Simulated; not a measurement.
# As6Sc6, a composed functional: a self-consistent calculation at fixed positions

Program: an electronic-structure code (development build), plane waves with its own PAW datasets. The cell is a slab in vacuum. It was generated, and needn't be a real material.

## Input

Lengths are in Å, energies in eV and positions fractional. Keys for the starting density, mixing and convergence are left out.

```yaml
crystal:
  lattice:
    - [3.819252, 0.0, 0.0]
    - [1.917227, 3.325374, 0.0]
    - [0.0, 0.0, 34.49652176]
  atoms:
    - { symbol: As, position: [0.616483, 0.528697, 0.24640165] }
    - { symbol: As, position: [0.894695, 0.860578, 0.34211698] }
    - { symbol: As, position: [0.245597, 0.261838, 0.43580587] }
    - { symbol: As, position: [0.570876, 0.537117, 0.52142216] }
    - { symbol: As, position: [0.941416, 0.904824, 0.60448175] }
    - { symbol: As, position: [0.344118, 0.166827, 0.69958291] }
    - { symbol: Sc, position: [0.217813, 0.25267, 0.29412001] }
    - { symbol: Sc, position: [0.595316, 0.53687, 0.38981071] }
    - { symbol: Sc, position: [0.971895, 0.910044, 0.47106552] }
    - { symbol: Sc, position: [0.194108, 0.280782, 0.56395401] }
    - { symbol: Sc, position: [0.496493, 0.602576, 0.65110955] }
    - { symbol: Sc, position: [0.956109, 0.838695, 0.75359835] }
kpoints:
  mp_grid: { grid: [5, 5, 1], shift: [0.5, 0.5, 0.0] }
magnetization:
  spin_polarized: false
scf:
  occupations: { method: fermi_dirac, width: 0.0114 }
  lower_state_search: "off"
hamiltonian:
  pseudopotentials: { kind: paw }
  xc: { exchange: r2scan, correlation: pbe }
efield:
  axis: 3
  dipole_correction: true
basis:
  ecutwfc: 500
```

## Result

- Free energy: -42040.1528 eV per cell, -3503.3461 eV per atom (its zero depends on the PAW datasets)
- Energy extrapolated to zero smearing: -42040.1513 eV per cell
- Valence electrons: 156
- k-points at the start of the run: 13
- Spin: not polarised

Electrons near each atom are the smooth valence density's integral over a sphere (radii in Å: As 1.40, Sc 1.40). The spheres may overlap, only waves up to 11 Å⁻¹ are summed, and the values aren't ionic charges.

| Atom | Electrons |
|---|---|
| As 1 | 13.87 |
| As 2 | 14.33 |
| As 3 | 14.60 |
| As 4 | 14.41 |
| As 5 | 14.52 |
| As 6 | 14.27 |
| Sc 7 | 9.50 |
| Sc 8 | 9.52 |
| Sc 9 | 9.74 |
| Sc 10 | 9.73 |
| Sc 11 | 9.58 |
| Sc 12 | 9.19 |

Long-wave Fourier components of the smooth valence density, as its integral over the cell times exp(-iG·r), in electrons:

| h k l | d, Å | Re | Im |
|---|---|---|---|
| 0 0 1 | 34.496 | -91.3 | -3.37 |
| 0 0 2 | 17.248 | -8.18 | -0.88 |
| 0 0 3 | 11.499 | 21.7 | 4.04 |
| 0 0 4 | 8.624 | 12.2 | 0.87 |
| 0 0 5 | 6.899 | -8.30 | -3.91 |
| 0 0 6 | 5.749 | -14.2 | -0.59 |
| 0 0 7 | 4.928 | 7.44 | 0.58 |
| 0 0 8 | 4.312 | 4.63 | 7.74 |
| 0 0 9 | 3.833 | 5.83 | -7.30 |
| 0 0 10 | 3.450 | -11.0 | -9.04 |
| 0 1 0 | 3.325 | -4.95 | 0.11 |
| 1 1 0 | 3.315 | 3.51 | 5.34 |
| 0 1 1 | 3.310 | 0.56 | 18.1 |
| 0 1 -1 | 3.310 | 4.04 | -14.1 |

This state isn't known to be the ground state.
